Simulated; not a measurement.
# Pr2Ge2Sr2S8, PBE: a self-consistent calculation at fixed positions

Program: an electronic-structure code (development build), plane waves with its own PAW datasets. The cell is a known structure type with other elements put in, then strained and with its atoms displaced. It was generated, and needn't be a real material.

## Input

Lengths are in Å, energies in eV and positions fractional. Keys for the starting density, mixing and convergence are left out.

```yaml
crystal:
  lattice:
    - [6.393609, -0.038073, 0.037614]
    - [-0.039334, 6.717778, -0.017706]
    - [-2.60906, -0.006006, 8.298951]
  atoms:
    - { symbol: Pr, position: [0.225877, 0.475455, 0.562315] }
    - { symbol: Pr, position: [0.766442, 0.981572, 0.444916] }
    - { symbol: Ge, position: [0.786082, 0.519103, 0.682769] }
    - { symbol: Ge, position: [0.21709, 0.033499, 0.320312] }
    - { symbol: Sr, position: [0.260776, 0.508192, 0.069525] }
    - { symbol: Sr, position: [0.743306, 0.011634, 0.932464] }
    - { symbol: S, position: [0.597137, 0.519736, 0.848154] }
    - { symbol: S, position: [0.415434, 0.006976, 0.164455] }
    - { symbol: S, position: [0.020316, 0.748252, 0.706606] }
    - { symbol: S, position: [0.96536, 0.247684, 0.277033] }
    - { symbol: S, position: [0.984734, 0.252168, 0.693145] }
    - { symbol: S, position: [0.007867, 0.752175, 0.29475] }
    - { symbol: S, position: [0.558472, 0.572964, 0.416475] }
    - { symbol: S, position: [0.422796, 0.098936, 0.570853] }
kpoints:
  mp_grid: { grid: [3, 3, 2], shift: [0.0, 0.0, 0.5] }
magnetization:
  spin_polarized: false
scf:
  occupations: { method: fermi_dirac }
  lower_state_search: "off"
hamiltonian:
  pseudopotentials: { kind: paw }
  xc: pbe
basis:
  ecutwfc: 420
```

## Result

- Free energy: -36779.1656 eV per cell, -2627.0833 eV per atom (its zero depends on the PAW datasets)
- Energy extrapolated to zero smearing: -36778.5699 eV per cell
- Valence electrons: 122
- k-points at the start of the run: 9
- Spin: not polarised

Electrons near each atom are the smooth valence density's integral over a sphere (radii in Å: Pr 1.40, Ge 1.40, Sr 1.40, S 1.32). The spheres may overlap, only waves up to 11 Å⁻¹ are summed, and the values aren't ionic charges.

| Atom | Electrons |
|---|---|
| Pr 1 | 10.52 |
| Pr 2 | 10.50 |
| Ge 3 | 13.63 |
| Ge 4 | 13.64 |
| Sr 5 | 7.91 |
| Sr 6 | 7.90 |
| S 7 | 5.44 |
| S 8 | 5.47 |
| S 9 | 5.54 |
| S 10 | 5.49 |
| S 11 | 5.50 |
| S 12 | 5.39 |
| S 13 | 5.35 |
| S 14 | 5.43 |

Long-wave Fourier components of the smooth valence density, as its integral over the cell times exp(-iG·r), in electrons:

| h k l | d, Å | Re | Im |
|---|---|---|---|
| 0 0 1 | 8.314 | -26.1 | -0.42 |
| 0 1 0 | 6.717 | -0.58 | -1.99 |
| 1 0 0 | 6.110 | 9.37 | 0.50 |
| 1 0 -1 | 5.806 | 15.5 | -0.33 |
| 0 1 -1 | 5.238 | 0.48 | 28.0 |
| 0 1 1 | 5.212 | -1.25 | -25.1 |
| 1 -1 0 | 4.549 | 5.21 | 0.45 |
| 1 1 0 | 4.491 | -5.45 | 0.26 |
| 1 -1 -1 | 4.411 | -7.04 | 9.19 |
| 1 1 -1 | 4.374 | 7.53 | 7.51 |
| 1 0 1 | 4.350 | -26.9 | 1.76 |
| 0 0 2 | 4.157 | -6.89 | -1.00 |
| 1 0 -2 | 4.033 | -6.61 | 1.70 |
| 1 -1 1 | 3.671 | -2.42 | 2.93 |

This state isn't known to be the ground state.
